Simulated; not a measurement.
# SbBa2O6Nd, PBE: a self-consistent calculation at fixed positions

Program: an electronic-structure code (development build), plane waves with its own PAW datasets. The cell is strained, with displaced atoms. It was generated, and needn't be a real material.

## Input

Lengths are in Å, energies in eV and positions fractional. Keys for the starting density, mixing and convergence are left out.

```yaml
crystal:
  lattice:
    - [-0.001718, 4.241033, 4.257381]
    - [4.257508, -0.012341, 4.268004]
    - [4.256985, 4.251134, -0.011819]
  atoms:
    - { symbol: Sb, position: [0.971551, 0.031167, 0.990451] }
    - { symbol: Ba, position: [0.262864, 0.22114, 0.219953] }
    - { symbol: Ba, position: [0.724397, 0.775981, 0.740133] }
    - { symbol: O, position: [0.749477, 0.23083, 0.243087] }
    - { symbol: O, position: [0.247954, 0.776865, 0.220247] }
    - { symbol: O, position: [0.225564, 0.76956, 0.741652] }
    - { symbol: O, position: [0.771681, 0.233073, 0.795044] }
    - { symbol: O, position: [0.227736, 0.260966, 0.78709] }
    - { symbol: O, position: [0.748899, 0.771567, 0.257367] }
    - { symbol: Nd, position: [0.51863, 0.482482, 0.512491] }
kpoints:
  mp_grid: { grid: [4, 4, 4], shift: [0.5, 0.5, 0.5] }
magnetization:
  spin_polarized: false
scf:
  occupations: { method: fermi_dirac }
  lower_state_search: "off"
hamiltonian:
  pseudopotentials: { kind: paw }
  xc: pbe
basis:
  ecutwfc: 420
```

## Result

- Free energy: -29126.1659 eV per cell, -2912.6166 eV per atom (its zero depends on the PAW datasets)
- Energy extrapolated to zero smearing: -29125.8632 eV per cell
- Valence electrons: 85
- k-points at the start of the run: 32
- Spin: not polarised

Electrons near each atom are the smooth valence density's integral over a sphere (radii in Å: Sb 1.40, Ba 1.40, O 0.95, Nd 1.40). The spheres may overlap, only waves up to 11 Å⁻¹ are summed, and the values aren't ionic charges.

| Atom | Electrons |
|---|---|
| Sb 1 | 14.35 |
| Ba 2 | 7.40 |
| Ba 3 | 7.36 |
| O 4 | 5.76 |
| O 5 | 5.62 |
| O 6 | 5.65 |
| O 7 | 5.97 |
| O 8 | 5.71 |
| O 9 | 5.69 |
| Nd 10 | 11.87 |

Long-wave Fourier components of the smooth valence density, as its integral over the cell times exp(-iG·r), in electrons:

| h k l | d, Å | Re | Im |
|---|---|---|---|
| 0 1 0 | 4.928 | 6.80 | -3.34 |
| 0 0 1 | 4.927 | 5.90 | 1.23 |
| 1 0 0 | 4.911 | 2.26 | 3.12 |
| 1 1 1 | 4.909 | 2.53 | 0.85 |
| 1 1 0 | 4.269 | 19.6 | -0.65 |
| 0 1 1 | 4.258 | 19.6 | -6.54 |
| 1 0 1 | 4.252 | 19.8 | 0.66 |
| 0 1 -1 | 3.021 | 13.3 | -2.69 |
| 1 0 -1 | 3.015 | 13.2 | -2.14 |
| 1 2 1 | 3.014 | 13.1 | -0.19 |
| 1 -1 0 | 3.010 | 12.3 | 3.02 |
| 1 1 2 | 3.008 | 13.1 | -0.94 |
| 2 1 1 | 3.005 | 12.9 | 6.53 |
| 1 1 -1 | 2.576 | 2.75 | -1.32 |

This state isn't known to be the ground state.
